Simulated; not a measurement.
# As2Rh2La2, r2SCAN: a self-consistent calculation at fixed positions

Program: an electronic-structure code (development build), plane waves with its own PAW datasets. The cell is strained, with displaced atoms. It was generated, and needn't be a real material.

## Input

Lengths are in Å, energies in eV and positions fractional. Keys for the starting density, mixing and convergence are left out.

```yaml
crystal:
  lattice:
    - [-0.0038, 4.11896, 0.008966]
    - [4.182365, -0.0038, -0.070333]
    - [2.214847, 2.041573, -7.709329]
  atoms:
    - { symbol: As, position: [0.012483, 0.008289, 0.984836] }
    - { symbol: As, position: [0.68527, 0.215012, 0.533803] }
    - { symbol: Rh, position: [0.172671, 0.125534, 0.669725] }
    - { symbol: Rh, position: [0.856188, 0.332248, 0.17562] }
    - { symbol: La, position: [0.62726, 0.613332, 0.828065] }
    - { symbol: La, position: [0.372223, 0.859452, 0.341885] }
kpoints:
  mp_grid: { grid: [5, 5, 3], shift: [0.0, 0.0, 0.5] }
magnetization:
  spin_polarized: false
scf:
  occupations: { method: fermi_dirac }
  lower_state_search: "off"
hamiltonian:
  pseudopotentials: { kind: paw }
  xc: r2scan
basis:
  ecutwfc: 500
```

## Result

- Free energy: -35095.0406 eV per cell, -5849.1734 eV per atom (its zero depends on the PAW datasets)
- Energy extrapolated to zero smearing: -35094.9848 eV per cell
- Valence electrons: 86
- k-points at the start of the run: 38
- Spin: not polarised

Electrons near each atom are the smooth valence density's integral over a sphere (radii in Å: As 1.40, Rh 1.40, La 1.40). The spheres may overlap, only waves up to 11 Å⁻¹ are summed, and the values aren't ionic charges.

| Atom | Electrons |
|---|---|
| As 1 | 14.40 |
| As 2 | 14.74 |
| Rh 3 | 16.80 |
| Rh 4 | 16.42 |
| La 5 | 8.27 |
| La 6 | 8.29 |

Long-wave Fourier components of the smooth valence density, as its integral over the cell times exp(-iG·r), in electrons:

| h k l | d, Å | Re | Im |
|---|---|---|---|
| 0 0 1 | 7.675 | -0.95 | 4.41 |
| 0 1 1 | 4.068 | -1.56 | 17.7 |
| 0 1 0 | 4.000 | 16.5 | -24.3 |
| 1 0 0 | 3.982 | 12.9 | 8.70 |
| 1 0 1 | 3.974 | 27.0 | 1.08 |
| 0 0 2 | 3.838 | 2.12 | -13.8 |
| 0 1 2 | 3.291 | -12.7 | -4.25 |
| 1 0 -1 | 3.215 | 6.02 | 3.51 |
| 1 0 2 | 3.202 | 5.54 | -4.24 |
| 0 1 -1 | 3.186 | -1.95 | 0.25 |
| 1 -1 0 | 2.937 | -0.21 | -3.67 |
| 1 1 1 | 2.932 | 4.35 | -10.1 |
| 1 -1 -1 | 2.767 | 8.18 | -18.8 |
| 1 1 2 | 2.757 | 8.25 | 16.2 |

This state isn't known to be the ground state.
